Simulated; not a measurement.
# Ge4Pd4Lu4, RPBE: a self-consistent calculation at fixed positions

Program: an electronic-structure code (development build), plane waves with its own PAW datasets. The cell is a known structure type with other elements put in, then strained and with its atoms displaced. It was generated, and needn't be a real material.

## Input

Lengths are in Å, energies in eV and positions fractional. Keys for the starting density, mixing and convergence are left out.

```yaml
crystal:
  lattice:
    - [6.807279, -0.091614, 0.104904]
    - [-0.05734, 4.203506, -0.024215]
    - [0.116693, -0.043037, 7.548784]
  atoms:
    - { symbol: Ge, position: [0.793341, 0.226552, 0.611524] }
    - { symbol: Ge, position: [0.754975, 0.689011, 0.123126] }
    - { symbol: Ge, position: [0.27321, 0.253074, 0.874253] }
    - { symbol: Ge, position: [0.194455, 0.698005, 0.377408] }
    - { symbol: Pd, position: [0.187581, 0.271137, 0.578211] }
    - { symbol: Pd, position: [0.381083, 0.745851, 0.053507] }
    - { symbol: Pd, position: [0.641851, 0.209954, 0.946884] }
    - { symbol: Pd, position: [0.838244, 0.706589, 0.408832] }
    - { symbol: Lu, position: [0.51129, 0.216609, 0.306072] }
    - { symbol: Lu, position: [0.00214, 0.802373, 0.784356] }
    - { symbol: Lu, position: [0.009289, 0.243568, 0.199269] }
    - { symbol: Lu, position: [0.55177, 0.738668, 0.702863] }
kpoints:
  mp_grid: { grid: [3, 4, 3], shift: [0.5, 0.0, 0.5] }
magnetization:
  spin_polarized: false
scf:
  occupations: { method: gaussian, width: 0.1796 }
  lower_state_search: "off"
hamiltonian:
  pseudopotentials: { kind: paw }
  xc: rpbe
basis:
  ecutwfc: 420
```

## Result

- Free energy: -104111.6470 eV per cell, -8675.9706 eV per atom (its zero depends on the PAW datasets)
- Energy extrapolated to zero smearing: -104111.5920 eV per cell
- Valence electrons: 228
- k-points at the start of the run: 19
- Spin: not polarised

Electrons near each atom are the smooth valence density's integral over a sphere (radii in Å: Ge 1.40, Pd 1.40, Lu 1.40). The spheres may overlap, only waves up to 11 Å⁻¹ are summed, and the values aren't ionic charges.

| Atom | Electrons |
|---|---|
| Ge 1 | 13.31 |
| Ge 2 | 13.47 |
| Ge 3 | 13.31 |
| Ge 4 | 13.32 |
| Pd 5 | 17.61 |
| Pd 6 | 17.48 |
| Pd 7 | 17.56 |
| Pd 8 | 17.77 |
| Lu 9 | 22.92 |
| Lu 10 | 23.03 |
| Lu 11 | 23.04 |
| Lu 12 | 23.02 |

Long-wave Fourier components of the smooth valence density, as its integral over the cell times exp(-iG·r), in electrons:

| h k l | d, Å | Re | Im |
|---|---|---|---|
| 0 0 1 | 7.546 | -0.55 | -0.68 |
| 1 0 0 | 6.803 | 0.18 | 8.10 |
| 1 0 1 | 5.131 | -11.6 | -2.65 |
| 1 0 -1 | 4.977 | -15.2 | 1.57 |
| 0 1 0 | 4.202 | 1.10 | -1.97 |
| 0 0 2 | 3.773 | -27.1 | -0.60 |
| 0 1 -1 | 3.688 | 27.2 | -8.32 |
| 0 1 1 | 3.655 | -14.6 | 9.18 |
| 1 -1 0 | 3.619 | 9.35 | -0.06 |
| 1 1 0 | 3.533 | -11.2 | 4.14 |
| 2 0 0 | 3.401 | 15.9 | -11.4 |
| 1 0 2 | 3.343 | 0.50 | -7.55 |
| 1 -1 1 | 3.296 | -11.9 | 18.9 |
| 1 0 -2 | 3.257 | -21.3 | -0.60 |

This state isn't known to be the ground state.
